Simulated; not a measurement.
# Sb3Ti2Ni, a composed functional: a self-consistent calculation at fixed positions

Program: an electronic-structure code (development build), plane waves with its own PAW datasets. The cell is a known structure type with other elements put in, at an estimated volume. It was generated, and needn't be a real material.

## Input

Lengths are in Å, energies in eV and positions fractional. Keys for the starting density, mixing and convergence are left out.

```yaml
crystal:
  lattice:
    - [3.910976, 0.0, 0.0]
    - [0.0, 3.910976, 0.0]
    - [0.0, 0.0, 8.616248]
  atoms:
    - { symbol: Sb, position: [0.0, 0.5, 0.3835] }
    - { symbol: Sb, position: [0.5, 0.0, 0.6165] }
    - { symbol: Ti, position: [0.0, 0.5, 0.7315] }
    - { symbol: Ti, position: [0.5, 0.0, 0.2685] }
    - { symbol: Sb, position: [0.5, 0.5, 0.0] }
    - { symbol: Ni, position: [0.0, 0.0, 0.0] }
kpoints:
  mp_grid: { grid: [5, 5, 2], shift: [0.5, 0.5, 0.5] }
magnetization:
  spin_polarized: false
scf:
  occupations: { method: fermi_dirac }
  lower_state_search: "off"
hamiltonian:
  pseudopotentials: { kind: paw }
  xc: { exchange: b88, correlation: lda }
basis:
  ecutwfc: 420
```

## Result

- Free energy: -30625.6791 eV per cell, -5104.2798 eV per atom (its zero depends on the PAW datasets)
- Energy extrapolated to zero smearing: -30625.5765 eV per cell
- Valence electrons: 87
- k-points at the start of the run: 6
- Spin: not polarised

Electrons near each atom are the smooth valence density's integral over a sphere (radii in Å: Sb 1.40, Ti 1.40, Ni 1.38). The spheres may overlap, only waves up to 11 Å⁻¹ are summed, and the values aren't ionic charges.

| Atom | Electrons |
|---|---|
| Sb 1 | 13.21 |
| Sb 2 | 13.21 |
| Ti 3 | 10.70 |
| Ti 4 | 10.70 |
| Sb 5 | 13.18 |
| Ni 6 | 17.41 |

Long-wave Fourier components of the smooth valence density, as its integral over the cell times exp(-iG·r), in electrons:

| h k l | d, Å | Re | Im |
|---|---|---|---|
| 0 0 1 | 8.616 | 7.95 | 0.00 |
| 0 0 2 | 4.308 | 11.5 | 0.00 |
| 0 1 0 | 3.911 | 4.40 | 0.00 |
| 1 0 0 | 3.911 | 4.40 | 0.00 |
| 0 1 1 | 3.561 | 4.56 | -2.77 |
| 0 1 -1 | 3.561 | 4.56 | 2.77 |
| 1 0 1 | 3.561 | 4.56 | 2.77 |
| 1 0 -1 | 3.561 | 4.56 | -2.77 |
| 0 1 2 | 2.896 | 4.80 | -13.9 |
| 0 1 -2 | 2.896 | 4.80 | 13.9 |
| 1 0 2 | 2.896 | 4.80 | 13.9 |
| 1 0 -2 | 2.896 | 4.80 | -13.9 |
| 0 0 3 | 2.872 | 36.9 | 0.00 |
| 1 1 0 | 2.765 | -8.78 | 0.00 |

This state isn't known to be the ground state.
